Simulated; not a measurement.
# CsI3Sn, PBE: a self-consistent calculation at fixed positions

Program: an electronic-structure code (development build), plane waves with its own PAW datasets. The cell is strained, with displaced atoms. It was generated, and needn't be a real material.

## Input

Lengths are in Å, energies in eV and positions fractional. Keys for the starting density, mixing and convergence are left out.

```yaml
crystal:
  lattice:
    - [6.327831, 0.057953, 0.093456]
    - [0.057953, 6.350722, -0.069404]
    - [0.093456, -0.069404, 6.428474]
  atoms:
    - { symbol: Cs, position: [0.938934, 0.072364, 0.003453] }
    - { symbol: I, position: [0.96025, 0.513579, 0.516685] }
    - { symbol: I, position: [0.499631, 0.05533, 0.512635] }
    - { symbol: I, position: [0.478139, 0.524315, 0.011292] }
    - { symbol: Sn, position: [0.508837, 0.485126, 0.476552] }
kpoints:
  mp_grid: { grid: [3, 3, 3], shift: [0.5, 0.5, 0.0] }
magnetization:
  spin_polarized: false
scf:
  occupations: { method: fermi_dirac }
  lower_state_search: "off"
hamiltonian:
  pseudopotentials: { kind: paw }
  xc: pbe
basis:
  ecutwfc: 420
```

## Result

- Free energy: -34238.2588 eV per cell, -6847.6518 eV per atom (its zero depends on the PAW datasets)
- Energy extrapolated to zero smearing: -34238.2587 eV per cell
- Valence electrons: 74
- k-points at the start of the run: 14
- Spin: not polarised

Electrons near each atom are the smooth valence density's integral over a sphere (radii in Å: Cs 1.40, I 1.40, Sn 1.40). The spheres may overlap, only waves up to 11 Å⁻¹ are summed, and the values aren't ionic charges.

| Atom | Electrons |
|---|---|
| Cs 1 | 6.66 |
| I 2 | 15.11 |
| I 3 | 15.13 |
| I 4 | 15.08 |
| Sn 5 | 12.09 |

Long-wave Fourier components of the smooth valence density, as its integral over the cell times exp(-iG·r), in electrons:

| h k l | d, Å | Re | Im |
|---|---|---|---|
| 0 0 1 | 6.425 | -20.1 | -0.21 |
| 0 1 0 | 6.349 | -21.6 | -5.59 |
| 1 0 0 | 6.325 | -21.0 | 4.78 |
| 1 0 1 | 4.576 | 2.22 | -0.98 |
| 0 1 -1 | 4.567 | 2.51 | 2.08 |
| 1 1 0 | 4.524 | 3.44 | 2.14 |
| 0 1 1 | 4.467 | 2.86 | 6.00 |
| 1 0 -1 | 4.442 | 2.84 | -6.28 |
| 1 -1 0 | 4.439 | 1.57 | -2.76 |
| 1 -1 1 | 3.716 | 28.1 | 11.6 |
| 1 1 1 | 3.708 | 29.4 | -7.33 |
| 1 1 -1 | 3.689 | 29.5 | 1.51 |
| 1 -1 -1 | 3.592 | 25.7 | 19.6 |
| 0 0 2 | 3.213 | 43.3 | -3.13 |

This state isn't known to be the ground state.
